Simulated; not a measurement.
# B, PBE: a self-consistent calculation at fixed positions

Program: an electronic-structure code (development build), plane waves with its own PAW datasets. The system is an isolated atom, molecule or cluster in a periodic box.

## Input

Lengths are in Å, energies in eV and positions fractional. Keys for the starting density, mixing and convergence are left out.

```yaml
crystal:
  lattice:
    - [9.877542, 0.0, 0.0]
    - [0.0, 9.877542, 0.0]
    - [0.0, 0.0, 9.877542]
  atoms:
    - { symbol: B, position: [0.5, 0.5, 0.5], spin: 1.0 }
kpoints:
  mp_grid: { grid: [1, 1, 1], shift: [0.0, 0.0, 0.0] }
magnetization:
  spin_polarized: true
scf:
  occupations: { method: gaussian, width: 0.0182 }
hamiltonian:
  pseudopotentials: { kind: paw }
  xc: pbe
basis:
  ecutwfc: 420
```

## Result

- Free energy: -149.6662 eV per cell, -149.6662 eV per atom (its zero depends on the PAW datasets)
- Energy extrapolated to zero smearing: -149.6662 eV per cell
- Valence electrons: 3
- k-points at the start of the run: 1 (the crystal's symmetry wasn't imposed)
- Spin: collinear
- Total spin moment of the cell: about 1.0 μB

Electrons near each atom are the smooth valence density's integral over a sphere (radii in Å: B 1.15). The spheres may overlap, only waves up to 11 Å⁻¹ are summed, and the values aren't ionic charges. The spin moments are the program's own, from other spheres that don't overlap.

| Atom | Electrons | Spin moment, μB |
|---|---|---|
| B 1 | 1.89 | 1.00 |

Long-wave Fourier components of the smooth valence density, as its integral over the cell times exp(-iG·r), in electrons:

| h k l | d, Å | Re | Im |
|---|---|---|---|
| 0 0 1 | 9.877 | -2.72 | 0.00 |
| 0 1 0 | 9.877 | -2.73 | 0.00 |
| 1 0 0 | 9.877 | -2.72 | 0.00 |
| 0 1 1 | 6.984 | 2.40 | 0.00 |
| 0 1 -1 | 6.984 | 2.55 | 0.00 |
| 1 0 1 | 6.984 | 2.55 | 0.00 |
| 1 0 -1 | 6.984 | 2.40 | 0.00 |
| 1 1 0 | 6.984 | 2.55 | 0.00 |
| 1 -1 0 | 6.984 | 2.41 | 0.00 |
| 1 1 1 | 5.703 | -2.32 | 0.00 |
| 1 1 -1 | 5.703 | -2.32 | 0.00 |
| 1 -1 1 | 5.703 | -2.33 | 0.00 |
| 1 -1 -1 | 5.703 | -2.06 | 0.00 |
| 0 0 2 | 4.939 | 2.05 | 0.00 |

This state isn't known to be the ground state.
